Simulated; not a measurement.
# Ag6As6Ca6, a composed functional: a self-consistent calculation at fixed positions

Program: an electronic-structure code (development build), plane waves with its own PAW datasets. The cell is a crystal's, with a point defect. It was generated, and needn't be a real material.

## Input

Lengths are in Å, energies in eV and positions fractional. Keys for the starting density, mixing and convergence are left out.

```yaml
crystal:
  lattice:
    - [7.242493, 0.114462, -0.036354]
    - [-3.522119, 6.330048, 0.020135]
    - [-0.043095, 0.002681, 8.788218]
  atoms:
    - { symbol: Ag, position: [0.248089, 0.00129, 0.005826] }
    - { symbol: Ag, position: [0.247143, 0.998883, 0.496916] }
    - { symbol: Ag, position: [0.743717, 0.738548, 0.001419] }
    - { symbol: Ag, position: [0.756671, 0.755025, 0.498219] }
    - { symbol: Ag, position: [0.004739, 0.256888, 0.002399] }
    - { symbol: Ag, position: [0.009605, 0.255924, 0.494908] }
    - { symbol: As, position: [0.585704, 0.005361, 0.250002] }
    - { symbol: Ca, position: [0.586595, 0.999254, 0.757613] }
    - { symbol: Ca, position: [0.416, 0.416188, 0.254293] }
    - { symbol: Ca, position: [0.41445, 0.414462, 0.740793] }
    - { symbol: Ca, position: [0.00336, 0.592028, 0.245132] }
    - { symbol: Ca, position: [0.000487, 0.593584, 0.74412] }
    - { symbol: Ca, position: [0.333201, 0.657088, 0.004347] }
    - { symbol: As, position: [0.336257, 0.664342, 0.492386] }
    - { symbol: As, position: [0.661949, 0.332759, 0.000639] }
    - { symbol: As, position: [0.674653, 0.334562, 0.50525] }
    - { symbol: As, position: [0.997232, 0.002443, 0.248924] }
    - { symbol: As, position: [0.002272, 0.009994, 0.747754] }
kpoints:
  mp_grid: { grid: [3, 3, 2], shift: [0.0, 0.0, 0.5] }
magnetization:
  spin_polarized: false
scf:
  occupations: { method: cold, width: 0.0104 }
  lower_state_search: "off"
hamiltonian:
  pseudopotentials: { kind: paw }
  xc: { exchange: { b88: 0.76, rpbe: 0.24 }, correlation: pbe }
basis:
  ecutwfc: 420
```

## Result

- Free energy: -85767.0961 eV per cell, -4764.8387 eV per atom (its zero depends on the PAW datasets)
- Energy extrapolated to zero smearing: -85767.0961 eV per cell
- Valence electrons: 264
- k-points at the start of the run: 9
- Spin: not polarised

Electrons near each atom are the smooth valence density's integral over a sphere (radii in Å: Ag 1.40, As 1.40, Ca 1.40). The spheres may overlap, only waves up to 11 Å⁻¹ are summed, and the values aren't ionic charges.

| Atom | Electrons |
|---|---|
| Ag 1 | 18.04 |
| Ag 2 | 18.00 |
| Ag 3 | 18.06 |
| Ag 4 | 18.01 |
| Ag 5 | 18.07 |
| Ag 6 | 18.03 |
| As 7 | 13.63 |
| Ca 8 | 8.45 |
| Ca 9 | 8.46 |
| Ca 10 | 8.47 |
| Ca 11 | 8.45 |
| Ca 12 | 8.45 |
| Ca 13 | 8.69 |
| As 14 | 14.02 |
| As 15 | 14.01 |
| As 16 | 14.02 |
| As 17 | 13.96 |
| As 18 | 13.99 |

Long-wave Fourier components of the smooth valence density, as the integral over the cell of the density times exp(-iG·r), in electrons:

| h k l | d, Å | Re | Im |
|---|---|---|---|
| 0 0 1 | 8.788 | -5.63 | -7.83 |
| 0 1 0 | 6.385 | 27.5 | -5.59 |
| 1 0 0 | 6.384 | 21.0 | 5.68 |
| 1 -1 0 | 6.215 | 21.8 | -1.71 |
| 1 0 -1 | 5.186 | -0.61 | 0.88 |
| 0 1 1 | 5.168 | 2.30 | -10.2 |
| 0 1 -1 | 5.163 | 0.83 | 1.06 |
| 1 0 1 | 5.145 | 1.74 | 8.71 |
| 1 -1 -1 | 5.096 | -1.18 | -9.49 |
| 1 -1 1 | 5.053 | 4.87 | -0.37 |
| 0 0 2 | 4.394 | 64.3 | -1.36 |
| 1 1 0 | 3.721 | 13.1 | -30.7 |
| 1 0 -2 | 3.634 | -0.83 | 1.64 |
| 0 1 2 | 3.621 | -13.0 | -3.03 |

This state isn't known to be the ground state.
